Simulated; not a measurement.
# V2Cl2O2, a composed functional: a self-consistent calculation at fixed positions

Program: an electronic-structure code (development build), plane waves with its own PAW datasets. The cell is strained, with displaced atoms. It was generated, and needn't be a real material.

## Input

Lengths are in Å, energies in eV and positions fractional. Keys for the starting density, mixing and convergence are left out.

```yaml
crystal:
  lattice:
    - [3.675407, -0.001453, 0.058351]
    - [-0.001269, 3.197307, 0.034251]
    - [0.122104, 0.082098, 7.704879]
  atoms:
    - { symbol: V, position: [0.983485, 0.480447, 0.132342], spin: 2.0 }
    - { symbol: V, position: [0.509574, 0.007386, 0.888781], spin: 2.0 }
    - { symbol: Cl, position: [0.988963, 0.036067, 0.318415] }
    - { symbol: Cl, position: [0.492433, 0.520855, 0.676433] }
    - { symbol: O, position: [0.986316, 0.949317, 0.959683] }
    - { symbol: O, position: [0.501018, 0.498406, 0.028611] }
kpoints:
  mp_grid: { grid: [5, 6, 3], shift: [0, 0, 0] }
magnetization:
  spin_polarized: true
scf:
  occupations: { method: fermi_dirac, width: 0.0194 }
hamiltonian:
  pseudopotentials: { kind: paw }
  xc:
    exchange: pbe
    correlation: pbe
    exx: { coeff: 0.108, omega: 0.186 }
basis:
  ecutwfc: 420
```

## Result

- Free energy: -9123.0275 eV per cell, -1520.5046 eV per atom (its zero depends on the PAW datasets)
- Energy extrapolated to zero smearing: -9123.0275 eV per cell
- Valence electrons: 52
- k-points at the start of the run: 46
- Spin: collinear
- Total spin moment of the cell: about 4.0 μB

Electrons near each atom are the smooth valence density's integral over a sphere (radii in Å: V 1.40, Cl 1.28, O 0.95). The spheres may overlap, only waves up to 11 Å⁻¹ are summed, and the values aren't ionic charges. The spin moments are the program's own, from other spheres that don't overlap.

| Atom | Electrons | Spin moment, μB |
|---|---|---|
| V 1 | 13.08 | 1.52 |
| V 2 | 13.23 | 1.39 |
| Cl 3 | 6.52 | 0.01 |
| Cl 4 | 6.36 | 0.01 |
| O 5 | 5.84 | 0.01 |
| O 6 | 5.86 | -0.01 |

Long-wave Fourier components of the smooth valence density, as its integral over the cell times exp(-iG·r), in electrons:

| h k l | d, Å | Re | Im |
|---|---|---|---|
| 0 0 1 | 7.701 | 22.9 | -0.74 |
| 0 0 2 | 3.850 | 4.16 | 0.30 |
| 1 0 0 | 3.674 | -0.01 | 2.10 |
| 1 0 1 | 3.358 | -0.11 | -16.1 |
| 1 0 -1 | 3.276 | -1.42 | 18.6 |
| 0 1 0 | 3.197 | -0.29 | -0.43 |
| 0 1 1 | 2.975 | -1.35 | 7.40 |
| 0 1 -1 | 2.930 | 2.61 | -6.46 |
| 1 0 2 | 2.701 | -2.59 | -6.86 |
| 1 0 -2 | 2.617 | -2.35 | 7.40 |
| 0 0 3 | 2.567 | 2.00 | 2.94 |
| 0 1 2 | 2.486 | 0.95 | 22.3 |
| 0 1 -2 | 2.434 | 1.80 | -19.4 |
| 1 -1 0 | 2.413 | -1.83 | 0.44 |

This state isn't known to be the ground state.
